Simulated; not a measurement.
# BaO, r2SCAN: a self-consistent calculation at fixed positions

Program: an electronic-structure code (development build), plane waves with its own PAW datasets. The cell matches entry 9008599 of the Crystallography Open Database, at 1.004 times its volume per atom.

## Input

Lengths are in Å, energies in eV and positions fractional. Keys for the starting density, mixing and convergence are left out.

```yaml
crystal:
  lattice:
    - [0.0, 2.76507538, 2.76507538]
    - [2.76507538, 0.0, 2.76507538]
    - [2.76507538, 2.76507538, 0.0]
  atoms:
    - { symbol: Ba, position: [0.0, 0.0, 0.0] }
    - { symbol: O, position: [0.5, 0.5, 0.5] }
kpoints:
  mp_grid: { grid: [6, 6, 6], shift: [0.0, 0.0, 0.0] }
magnetization:
  spin_polarized: false
scf:
  occupations: { method: cold, width: 0.057 }
  lower_state_search: "off"
hamiltonian:
  pseudopotentials: { kind: paw }
  xc: r2scan
basis:
  ecutwfc: 500
```

## Result

- Free energy: -6535.9614 eV per cell, -3267.9807 eV per atom (its zero depends on the PAW datasets)
- Energy extrapolated to zero smearing: -6535.9614 eV per cell
- Valence electrons: 16
- k-points at the start of the run: 16
- Spin: not polarised

Electrons near each atom are the smooth valence density's integral over a sphere (radii in Å: Ba 1.40, O 0.95). The spheres may overlap, only waves up to 11 Å⁻¹ are summed, and the values aren't ionic charges.

| Atom | Electrons |
|---|---|
| Ba 1 | 7.41 |
| O 2 | 5.62 |

Long-wave Fourier components of the smooth valence density, as its integral over the cell times exp(-iG·r), in electrons:

| h k l | d, Å | Re | Im |
|---|---|---|---|
| 1 1 1 | 3.193 | -0.98 | 0.00 |
| 0 0 1 | 3.193 | -0.98 | 0.00 |
| 0 1 0 | 3.193 | -0.98 | 0.00 |
| 1 0 0 | 3.193 | -0.98 | 0.00 |
| 0 1 1 | 2.765 | 7.35 | 0.00 |
| 1 0 1 | 2.765 | 7.35 | 0.00 |
| 1 1 0 | 2.765 | 7.35 | 0.00 |
| 0 1 -1 | 1.955 | 3.68 | 0.00 |
| 1 0 -1 | 1.955 | 3.68 | 0.00 |
| 1 1 2 | 1.955 | 3.68 | 0.00 |
| 1 2 1 | 1.955 | 3.68 | 0.00 |
| 1 -1 0 | 1.955 | 3.68 | 0.00 |
| 2 1 1 | 1.955 | 3.68 | 0.00 |
| 0 2 1 | 1.667 | -2.03 | 0.00 |

This state isn't known to be the ground state.
